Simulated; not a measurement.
# O2F4Sn4, PBE: a self-consistent calculation at fixed positions

Program: an electronic-structure code (development build), plane waves with its own PAW datasets. The cell is disordered. It was generated, and needn't be a real material.

## Input

Lengths are in Å, energies in eV and positions fractional. Keys for the starting density, mixing and convergence are left out.

```yaml
crystal:
  lattice:
    - [5.854502, 0.21995, -0.646042]
    - [0.040307, 6.757685, 0.01518]
    - [0.043434, -0.657754, 5.468766]
  atoms:
    - { symbol: O, position: [0.288791, 0.171487, 0.667055] }
    - { symbol: O, position: [0.620598, 0.631958, 0.106698] }
    - { symbol: F, position: [0.238745, 0.783325, 0.761003] }
    - { symbol: F, position: [0.300552, 0.485045, 0.850801] }
    - { symbol: F, position: [0.183144, 0.689978, 0.287781] }
    - { symbol: F, position: [0.931951, 0.909759, 0.172815] }
    - { symbol: Sn, position: [0.80706, 0.951971, 0.653898] }
    - { symbol: Sn, position: [0.487508, 0.073463, 0.136945] }
    - { symbol: Sn, position: [0.665433, 0.460612, 0.574663] }
    - { symbol: Sn, position: [0.976921, 0.33, 0.095749] }
kpoints:
  mp_grid: { grid: [3, 3, 4], shift: [0.5, 0.5, 0.5] }
magnetization:
  spin_polarized: false
scf:
  occupations: { method: fermi_dirac }
  lower_state_search: "off"
hamiltonian:
  pseudopotentials: { kind: paw }
  xc: pbe
basis:
  ecutwfc: 420
```

## Result

- Free energy: -28451.2367 eV per cell, -2845.1237 eV per atom (its zero depends on the PAW datasets)
- Energy extrapolated to zero smearing: -28451.0958 eV per cell
- Valence electrons: 96
- k-points at the start of the run: 18
- Spin: not polarised

Electrons near each atom are the smooth valence density's integral over a sphere (radii in Å: O 0.95, F 0.96, Sn 1.40). The spheres may overlap, only waves up to 11 Å⁻¹ are summed, and the values aren't ionic charges.

| Atom | Electrons |
|---|---|
| O 1 | 5.23 |
| O 2 | 5.23 |
| F 3 | 6.50 |
| F 4 | 6.48 |
| F 5 | 6.50 |
| F 6 | 6.53 |
| Sn 7 | 11.79 |
| Sn 8 | 11.79 |
| Sn 9 | 11.82 |
| Sn 10 | 11.82 |

Long-wave Fourier components of the smooth valence density, as its integral over the cell times exp(-iG·r), in electrons:

| h k l | d, Å | Re | Im |
|---|---|---|---|
| 0 1 0 | 6.708 | 1.52 | -0.16 |
| 1 0 0 | 5.859 | -0.14 | 3.67 |
| 0 0 1 | 5.442 | 7.62 | 0.42 |
| 0 1 -1 | 4.482 | 1.10 | -1.98 |
| 1 1 0 | 4.482 | 5.14 | 5.66 |
| 1 -1 0 | 4.346 | -0.44 | 0.83 |
| 1 0 -1 | 4.205 | -0.03 | -3.59 |
| 0 1 1 | 4.010 | 0.25 | -6.25 |
| 1 0 1 | 3.800 | 5.69 | -12.6 |
| 1 1 -1 | 3.753 | -6.26 | -10.6 |
| 1 -1 -1 | 3.399 | -5.52 | -0.23 |
| 1 -1 1 | 3.393 | -9.50 | 22.2 |
| 0 2 0 | 3.354 | 10.8 | 5.40 |
| 1 1 1 | 3.226 | -13.0 | 4.44 |

This state isn't known to be the ground state.
